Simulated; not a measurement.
# CoN2C2S2, r2SCAN: a self-consistent calculation at fixed positions

Program: an electronic-structure code (development build), plane waves with its own PAW datasets. The cell is strained, with displaced atoms. It was generated, and needn't be a real material.

## Input

Lengths are in Å, energies in eV and positions fractional. Keys for the starting density, mixing and convergence are left out.

```yaml
crystal:
  lattice:
    - [-0.001202, 3.773001, -0.003972]
    - [5.390849, -1.888221, 0.026434]
    - [1.73818, 0.005744, -5.974086]
  atoms:
    - { symbol: Co, position: [0.966254, 0.979169, 0.019732] }
    - { symbol: "N", position: [0.880856, 0.7131, 0.834223] }
    - { symbol: "N", position: [0.115239, 0.246452, 0.186835] }
    - { symbol: C, position: [0.789412, 0.502382, 0.785941] }
    - { symbol: C, position: [0.19598, 0.50038, 0.229915] }
    - { symbol: S, position: [0.620873, 0.217951, 0.760003] }
    - { symbol: S, position: [0.383273, 0.773996, 0.2374] }
kpoints:
  mp_grid: { grid: [5, 4, 3], shift: [0.0, 0.0, 0.0] }
magnetization:
  spin_polarized: false
scf:
  occupations: { method: tetrahedron }
  lower_state_search: "off"
hamiltonian:
  pseudopotentials: { kind: paw }
  xc: r2scan
basis:
  ecutwfc: 500
```

## Result

- Free energy: -8210.6351 eV per cell, -1172.9479 eV per atom (its zero depends on the PAW datasets)
- Valence electrons: 47
- k-points at the start of the run: 31
- Spin: not polarised

Electrons near each atom are the smooth valence density's integral over a sphere (radii in Å: Co 1.39, N 1.02, C 1.06, S 1.32). The spheres may overlap, only waves up to 11 Å⁻¹ are summed, and the values aren't ionic charges.

| Atom | Electrons |
|---|---|
| Co 1 | 16.56 |
| N 2 | 5.12 |
| N 3 | 4.73 |
| C 4 | 4.62 |
| C 5 | 4.21 |
| S 6 | 5.72 |
| S 7 | 5.97 |

Long-wave Fourier components of the smooth valence density, as its integral over the cell times exp(-iG·r), in electrons:

| h k l | d, Å | Re | Im |
|---|---|---|---|
| 0 0 1 | 5.982 | 21.3 | -2.24 |
| 0 1 0 | 5.183 | 9.19 | 1.88 |
| 0 1 1 | 4.591 | 13.7 | -0.01 |
| 1 -1 0 | 3.547 | 11.3 | 0.69 |
| 1 0 0 | 3.544 | 15.5 | 3.06 |
| 0 1 -1 | 3.473 | 12.0 | 4.46 |
| 1 0 1 | 3.186 | 2.65 | 1.33 |
| 1 -1 -1 | 3.182 | 1.14 | 2.46 |
| 0 0 2 | 2.991 | -0.79 | -2.18 |
| 0 1 2 | 2.968 | 11.5 | -1.94 |
| 1 -1 1 | 2.934 | 25.1 | -1.71 |
| 1 0 -1 | 2.928 | 25.0 | 4.90 |
| 0 2 1 | 2.659 | 12.0 | 1.28 |
| 0 2 0 | 2.591 | 5.57 | 1.23 |

This state isn't known to be the ground state.
